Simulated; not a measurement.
# YPd2Si, a composed functional: a self-consistent calculation at fixed positions

Program: an electronic-structure code (development build), plane waves with its own PAW datasets. The cell is a crystal's, with a point defect. It was generated, and needn't be a real material.

## Input

Lengths are in Å, energies in eV and positions fractional. Keys for the starting density, mixing and convergence are left out.

```yaml
crystal:
  lattice:
    - [0.01334, 4.18168, -0.099441]
    - [4.098492, 0.01334, -0.076841]
    - [2.147586, 2.216141, -4.962166]
  atoms:
    - { symbol: "Y", position: [0.03467, 0.068019, 0.043576] }
    - { symbol: Pd, position: [0.757106, 0.3178, 0.482348] }
    - { symbol: Pd, position: [0.187799, 0.73772, 0.565023] }
    - { symbol: Si, position: [0.394764, 0.388517, 0.269382] }
kpoints:
  mp_grid: { grid: [3, 3, 2], shift: [0, 0, 0] }
magnetization:
  spin_polarized: false
scf:
  occupations: { method: fermi_dirac }
hamiltonian:
  pseudopotentials: { kind: paw }
  xc:
    exchange: pbe
    correlation: pbe
    exx: { coeff: 0.355, omega: 0.102 }
basis:
  ecutwfc: 420
```

## Result

The hybrid ran on the mesh above. Its free energy and density were then corrected to a 5×5×4 mesh, by adding the change that a PBE run showed between the two meshes.

- Free energy: -18444.2184 eV per cell, -4611.0546 eV per atom (its zero depends on the PAW datasets)
- Valence electrons: 51
- k-points at the start of the run: 10
- Spin: not polarised

Electrons near each atom are the smooth valence density's integral over a sphere (radii in Å: Y 1.40, Pd 1.40, Si 1.40). The spheres may overlap, only waves up to 11 Å⁻¹ are summed, and the values aren't ionic charges.

| Atom | Electrons |
|---|---|
| Y 1 | 8.70 |
| Pd 2 | 17.55 |
| Pd 3 | 17.38 |
| Si 4 | 3.61 |

Long-wave Fourier components of the smooth valence density, as the integral over the cell of the density times exp(-iG·r), in electrons:

| h k l | d, Å | Re | Im |
|---|---|---|---|
| 0 0 1 | 4.867 | -21.8 | -0.29 |
| 1 0 1 | 3.908 | 6.06 | -1.54 |
| 0 1 1 | 3.827 | 3.69 | -2.72 |
| 1 0 0 | 3.774 | 10.7 | -1.42 |
| 0 1 0 | 3.726 | -2.17 | -2.55 |
| 1 1 1 | 2.932 | -18.2 | -0.99 |
| 1 -1 0 | 2.918 | -15.6 | -6.76 |
| 1 0 2 | 2.624 | -2.55 | -2.07 |
| 0 1 2 | 2.591 | 7.77 | -5.77 |
| 1 1 2 | 2.582 | 20.9 | -10.4 |
| 1 -1 1 | 2.510 | 22.6 | 3.10 |
| 1 0 -1 | 2.505 | -4.20 | -2.89 |
| 0 1 -1 | 2.498 | 14.1 | -1.24 |
| 1 -1 -1 | 2.495 | 20.6 | 11.4 |

This state isn't known to be the ground state.
